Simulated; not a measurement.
# CoO3Ca2, PBE +U: a self-consistent calculation at fixed positions

Program: an electronic-structure code (development build), plane waves with its own PAW datasets. The cell is strained, with displaced atoms. It was generated, and needn't be a real material.

## Input

Lengths are in Å, energies in eV and positions fractional. Keys for the starting density, mixing and convergence are left out.

```yaml
crystal:
  lattice:
    - [2.309417, 2.26733, -0.025712]
    - [2.382863, -2.345218, -0.008887]
    - [1.567221, 0.014883, -10.49556]
  atoms:
    - { symbol: Co, position: [0.680951, 0.717381, 0.497551], spin: 3.0 }
    - { symbol: O, position: [0.161176, 0.171322, 0.503945] }
    - { symbol: O, position: [0.885995, 0.844198, 0.327607] }
    - { symbol: Ca, position: [0.344366, 0.218688, 0.267997] }
    - { symbol: Ca, position: [0.193356, 0.230117, 0.707832] }
    - { symbol: O, position: [0.695818, 0.646071, 0.660942] }
kpoints:
  mp_grid: { grid: [6, 5, 2], shift: [0.5, 0.5, 0.5] }
magnetization:
  spin_polarized: true
scf:
  occupations: { method: gaussian, width: 0.0279 }
hamiltonian:
  pseudopotentials: { kind: paw }
  xc: pbe
  hubbard:
    projectors: all-electron-ortho-atomic
    sites:
      - { species: Co, l: d, u_eff: 3.36 }
      - { species: O, l: p, u_eff: 4.6 }
basis:
  ecutwfc: 420
```

## Result

- Free energy: -10458.9652 eV per cell, -1743.1609 eV per atom (its zero depends on the PAW datasets)
- Energy extrapolated to zero smearing: -10458.9650 eV per cell
- Valence electrons: 55
- k-points at the start of the run: 30
- Spin: collinear
- Total spin moment of the cell: about 2.7 μB

Electrons near each atom are the smooth valence density's integral over a sphere (radii in Å: Co 1.39, O 0.95, Ca 1.40). The spheres may overlap, only waves up to 11 Å⁻¹ are summed, and the values aren't ionic charges. The spin moments are the program's own, from other spheres that don't overlap.

| Atom | Electrons | Spin moment, μB |
|---|---|---|
| Co 1 | 17.03 | 2.16 |
| O 2 | 5.66 | 0.03 |
| O 3 | 5.81 | 0.01 |
| Ca 4 | 8.83 | 0.00 |
| Ca 5 | 8.79 | 0.00 |
| O 6 | 5.86 | 0.01 |

Long-wave Fourier components of the smooth valence density, as its integral over the cell times exp(-iG·r), in electrons:

| h k l | d, Å | Re | Im |
|---|---|---|---|
| 0 0 1 | 10.483 | -32.0 | -0.58 |
| 0 0 2 | 5.242 | 0.53 | -2.45 |
| 0 0 3 | 3.494 | -1.31 | 2.43 |
| 0 1 0 | 3.324 | 1.39 | 4.28 |
| 0 1 1 | 3.270 | 0.78 | -15.3 |
| 1 0 0 | 3.215 | -2.06 | 4.75 |
| 1 0 1 | 3.176 | 1.54 | -8.52 |
| 0 1 -1 | 3.076 | -0.18 | -4.60 |
| 1 0 -1 | 2.981 | 2.09 | -9.80 |
| 0 1 2 | 2.952 | -4.23 | 18.7 |
| 1 0 2 | 2.890 | -3.40 | 14.7 |
| 0 1 -2 | 2.682 | -0.26 | 9.57 |
| 0 0 4 | 2.621 | 18.8 | 1.96 |
| 1 0 -2 | 2.612 | -1.94 | 9.69 |

This state isn't known to be the ground state.
